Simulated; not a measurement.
# Bi2Au2K2, PBE: a self-consistent calculation at fixed positions

Program: an electronic-structure code (development build), plane waves with its own PAW datasets. The cell is a known structure type with other elements put in, at an estimated volume. It was generated, and needn't be a real material.

## Input

Lengths are in Å, energies in eV and positions fractional. Keys for the starting density, mixing and convergence are left out.

```yaml
crystal:
  lattice:
    - [2.403513, 4.163006, 0.0]
    - [-2.403513, 4.163006, 0.0]
    - [0.0, 0.0, 9.091634]
  atoms:
    - { symbol: Bi, position: [0.3333, 0.3334, 0.75] }
    - { symbol: Bi, position: [0.6666, 0.6667, 0.25] }
    - { symbol: Au, position: [0.0, 0.0, 0.0] }
    - { symbol: Au, position: [0.0, 0.0, 0.5] }
    - { symbol: K, position: [0.3333, 0.3334, 0.25] }
    - { symbol: K, position: [0.6666, 0.6667, 0.75] }
kpoints:
  mp_grid: { grid: [4, 4, 2], shift: [0.0, 0.0, 0.5] }
magnetization:
  spin_polarized: false
scf:
  occupations: { method: fermi_dirac }
  lower_state_search: "off"
hamiltonian:
  pseudopotentials: { kind: paw }
  xc: pbe
basis:
  ecutwfc: 420
```

## Result

- Free energy: -54162.6145 eV per cell, -9027.1024 eV per atom (its zero depends on the PAW datasets)
- Energy extrapolated to zero smearing: -54162.5473 eV per cell
- Valence electrons: 86
- k-points at the start of the run: 7
- Spin: not polarised

Electrons near each atom are the smooth valence density's integral over a sphere (radii in Å: Bi 1.40, Au 1.40, K 1.40). The spheres may overlap, only waves up to 11 Å⁻¹ are summed, and the values aren't ionic charges.

| Atom | Electrons |
|---|---|
| Bi 1 | 12.83 |
| Bi 2 | 12.83 |
| Au 3 | 17.62 |
| Au 4 | 17.62 |
| K 5 | 8.09 |
| K 6 | 8.09 |

Long-wave Fourier components of the smooth valence density, as its integral over the cell times exp(-iG·r), in electrons:

| h k l | d, Å | Re | Im |
|---|---|---|---|
| 0 0 2 | 4.546 | -4.84 | 0.00 |
| 0 1 0 | 4.163 | 12.6 | 0.01 |
| 1 0 0 | 4.163 | 12.6 | -0.01 |
| 1 1 0 | 4.163 | 12.6 | 0.00 |
| 0 1 1 | 3.785 | 6.49 | 0.00 |
| 0 1 -1 | 3.785 | -6.49 | 0.00 |
| 1 0 1 | 3.785 | 6.49 | 0.00 |
| 1 0 -1 | 3.785 | -6.49 | 0.00 |
| 1 1 1 | 3.785 | -6.49 | 0.00 |
| 1 1 -1 | 3.785 | 6.49 | 0.00 |
| 0 1 2 | 3.070 | 37.0 | 0.00 |
| 0 1 -2 | 3.070 | 37.0 | 0.00 |
| 1 0 2 | 3.070 | 37.0 | 0.00 |
| 1 0 -2 | 3.070 | 37.0 | 0.00 |

This state isn't known to be the ground state.
